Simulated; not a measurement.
# Ge2Ho2, a composed functional: a self-consistent calculation at fixed positions

Program: an electronic-structure code (development build), plane waves with its own PAW datasets. The cell is a known structure type with other elements put in, at an estimated volume. It was generated, and needn't be a real material.

## Input

Lengths are in Å, energies in eV and positions fractional. Keys for the starting density, mixing and convergence are left out.

```yaml
crystal:
  lattice:
    - [4.21610719, 5.25241674, 0.0]
    - [4.21610719, -5.25241674, 0.0]
    - [0.0, 0.0, -7.7180297]
  atoms:
    - { symbol: Ge, position: [0.41, 0.59, 0.75] }
    - { symbol: Ge, position: [0.59, 0.41, 0.25] }
    - { symbol: Ho, position: [0.1418, 0.8582, 0.75] }
    - { symbol: Ho, position: [0.8582, 0.1418, 0.25] }
kpoints:
  mp_grid: { grid: [3, 3, 3], shift: [0.0, 0.0, 0.5] }
magnetization:
  spin_polarized: false
scf:
  occupations: { method: fermi_dirac }
  lower_state_search: "off"
hamiltonian:
  pseudopotentials: { kind: paw }
  xc: { exchange: { pbe: 0.72, slater: 0.28 }, correlation: lda }
basis:
  ecutwfc: 420
```

## Result

- Free energy: -31215.2502 eV per cell, -7803.8126 eV per atom (its zero depends on the PAW datasets)
- Energy extrapolated to zero smearing: -31214.4500 eV per cell
- Valence electrons: 70
- k-points at the start of the run: 8
- Spin: not polarised

Electrons near each atom are the smooth valence density's integral over a sphere (radii in Å: Ge 1.40, Ho 1.40). The spheres may overlap, only waves up to 11 Å⁻¹ are summed, and the values aren't ionic charges.

| Atom | Electrons |
|---|---|
| Ge 1 | 12.51 |
| Ge 2 | 12.51 |
| Ho 3 | 18.87 |
| Ho 4 | 18.87 |

Long-wave Fourier components of the smooth valence density, as its integral over the cell times exp(-iG·r), in electrons:

| h k l | d, Å | Re | Im |
|---|---|---|---|
| 0 1 0 | 6.576 | 1.52 | 0.00 |
| 1 0 0 | 6.576 | 1.52 | 0.00 |
| 1 -1 0 | 5.252 | 2.93 | 0.00 |
| 0 1 1 | 5.005 | -39.8 | 0.00 |
| 0 1 -1 | 5.005 | 39.8 | 0.00 |
| 1 0 1 | 5.005 | 39.8 | 0.00 |
| 1 0 -1 | 5.005 | -39.8 | 0.00 |
| 1 -1 1 | 4.342 | 11.3 | 0.00 |
| 1 -1 -1 | 4.342 | -11.3 | 0.00 |
| 1 1 0 | 4.216 | 55.2 | 0.00 |
| 0 0 2 | 3.859 | -53.4 | 0.00 |
| 0 1 2 | 3.328 | -1.21 | 0.00 |
| 0 1 -2 | 3.328 | -1.21 | 0.00 |
| 1 0 2 | 3.328 | -1.21 | 0.00 |

This state isn't known to be the ground state.
